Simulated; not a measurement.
# Cl2Cr, a composed functional: a self-consistent calculation at fixed positions

Program: an electronic-structure code (development build), plane waves with its own PAW datasets. The cell is a known structure type with other elements put in, at an estimated volume. It was generated, and needn't be a real material.

## Input

Lengths are in Å, energies in eV and positions fractional. Keys for the starting density, mixing and convergence are left out.

```yaml
crystal:
  lattice:
    - [0.0, 3.3381073, 0.0]
    - [3.46455079, -1.66905365, 0.0]
    - [0.02605783, 1.66905365, -5.80933857]
  atoms:
    - { symbol: Cl, position: [0.5, 0.75, 0.75], spin: 0.0 }
    - { symbol: Cl, position: [0.5, 0.25, 0.25], spin: 0.0 }
    - { symbol: Cr, position: [0.0, 0.0, 0.0], spin: 3.0 }
kpoints:
  mp_grid: { grid: [4, 3, 2], shift: [0, 0, 0] }
magnetization:
  spin_polarized: true
scf:
  occupations: { method: fermi_dirac, width: 0.0386 }
hamiltonian:
  pseudopotentials: { kind: paw }
  xc:
    exchange: hjs_pbesol
    correlation: pbesol
    exx: { coeff: 0.329, omega: 0.237 }
basis:
  ecutwfc: 420
```

## Result

The hybrid ran on the mesh above. Its free energy and density were then corrected to a 6×5×3 mesh, by adding the change that a PBEsol run showed between the two meshes.

- Free energy: -5501.0988 eV per cell, -1833.6996 eV per atom (its zero depends on the PAW datasets)
- Valence electrons: 28
- k-points at the start of the run: 14
- Spin: collinear
- Total spin moment of the cell: about 4.0 μB

Electrons near each atom are the smooth valence density's integral over a sphere (radii in Å: Cl 1.28, Cr 1.40). The spheres may overlap, only waves up to 11 Å⁻¹ are summed, and the values aren't ionic charges. The spin moments are the program's own, from other spheres that don't overlap.

| Atom | Electrons | Spin moment, μB |
|---|---|---|
| Cl 1 | 6.29 | 0.00 |
| Cl 2 | 6.29 | 0.00 |
| Cr 3 | 13.09 | 3.46 |

Long-wave Fourier components of the smooth valence density, as the integral over the cell of the density times exp(-iG·r), in electrons:

| h k l | d, Å | Re | Im |
|---|---|---|---|
| 0 0 1 | 5.809 | 12.2 | 0.00 |
| 0 1 0 | 3.465 | 10.2 | 0.00 |
| 0 1 1 | 2.981 | 2.35 | 0.00 |
| 0 1 -1 | 2.970 | 16.2 | 0.00 |
| 1 0 1 | 2.913 | 9.14 | 0.00 |
| 1 -1 0 | 2.913 | 9.14 | 0.00 |
| 1 0 0 | 2.910 | 2.45 | 0.00 |
| 1 -1 1 | 2.910 | 2.45 | 0.00 |
| 0 0 2 | 2.905 | 2.51 | 0.00 |
| 1 0 2 | 2.377 | 12.5 | 0.00 |
| 1 -1 -1 | 2.377 | 12.5 | 0.00 |
| 1 0 -1 | 2.373 | 7.83 | 0.00 |
| 1 -1 2 | 2.373 | 7.83 | 0.00 |
| 0 1 2 | 2.231 | 7.36 | 0.00 |

This state isn't known to be the ground state. The atoms' spin moments are those before the correction to the finer mesh.
